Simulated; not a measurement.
# Cl6Gd4, PBE: a self-consistent calculation at fixed positions

Program: an electronic-structure code (development build), plane waves with its own PAW datasets. The cell matches entry 1532282 of the Crystallography Open Database, at 1.041 times its volume per atom.

## Input

Lengths are in Å, energies in eV and positions fractional. Keys for the starting density, mixing and convergence are left out.

```yaml
crystal:
  lattice:
    - [7.71887593, 1.97393617, 0.0]
    - [7.71887593, -1.97393617, 0.0]
    - [4.7844057, 0.0, -9.13618744]
  atoms:
    - { symbol: Cl, position: [0.65905, 0.65905, 0.48835] }
    - { symbol: Cl, position: [0.34095, 0.34095, 0.51165] }
    - { symbol: Cl, position: [0.76925, 0.76925, 0.11755] }
    - { symbol: Cl, position: [0.23075, 0.23075, 0.88245] }
    - { symbol: Gd, position: [0.40983, 0.40983, 0.94808], spin: 7.0 }
    - { symbol: Gd, position: [0.59017, 0.59017, 0.05192], spin: -7.0 }
    - { symbol: Cl, position: [0.95035, 0.95035, 0.73099] }
    - { symbol: Cl, position: [0.04965, 0.04965, 0.26901] }
    - { symbol: Gd, position: [0.1369, 0.1369, 0.70692], spin: 7.0 }
    - { symbol: Gd, position: [0.8631, 0.8631, 0.29308], spin: -7.0 }
kpoints:
  mp_grid: { grid: [5, 5, 2], shift: [0.0, 0.0, 0.5] }
magnetization:
  spin_polarized: true
scf:
  occupations: { method: gaussian, width: 0.0975 }
  lower_state_search: "off"
hamiltonian:
  pseudopotentials: { kind: paw }
  xc: pbe
basis:
  ecutwfc: 420
```

## Result

- Free energy: -43824.4474 eV per cell, -4382.4447 eV per atom (its zero depends on the PAW datasets)
- Energy extrapolated to zero smearing: -43824.4410 eV per cell
- Valence electrons: 114
- k-points at the start of the run: 15
- Spin: collinear
- Total spin moment of the cell: about 0.0 μB

Electrons near each atom are the smooth valence density's integral over a sphere (radii in Å: Cl 1.28, Gd 1.40). The spheres may overlap, only waves up to 11 Å⁻¹ are summed, and the values aren't ionic charges. The spin moments are the program's own, from other spheres that don't overlap.

| Atom | Electrons | Spin moment, μB |
|---|---|---|
| Cl 1 | 6.23 | 0.00 |
| Cl 2 | 6.23 | 0.00 |
| Cl 3 | 6.26 | 0.00 |
| Cl 4 | 6.26 | 0.00 |
| Gd 5 | 15.66 | 6.94 |
| Gd 6 | 15.66 | -6.94 |
| Cl 7 | 6.24 | -0.01 |
| Cl 8 | 6.24 | 0.01 |
| Gd 9 | 15.64 | 6.86 |
| Gd 10 | 15.64 | -6.86 |

Long-wave Fourier components of the smooth valence density, as its integral over the cell times exp(-iG·r), in electrons:

| h k l | d, Å | Re | Im |
|---|---|---|---|
| 0 0 1 | 9.136 | 17.8 | 0.00 |
| 1 1 1 | 7.349 | 24.4 | 0.00 |
| 1 1 0 | 6.838 | 1.95 | 0.00 |
| 1 1 2 | 5.025 | -25.1 | 0.00 |
| 0 0 2 | 4.568 | -0.39 | 0.00 |
| 1 1 -1 | 4.554 | -5.01 | 0.00 |
| 2 2 1 | 3.840 | -20.8 | 0.00 |
| 0 1 0 | 3.793 | -0.02 | 0.00 |
| 1 0 0 | 3.793 | -0.02 | 0.00 |
| 2 2 2 | 3.675 | -10.4 | 0.00 |
| 0 1 1 | 3.675 | 6.53 | 0.00 |
| 1 0 1 | 3.675 | 6.53 | 0.00 |
| 1 1 3 | 3.437 | -15.1 | 0.00 |
| 2 2 0 | 3.419 | -32.3 | 0.00 |

This state isn't known to be the ground state.
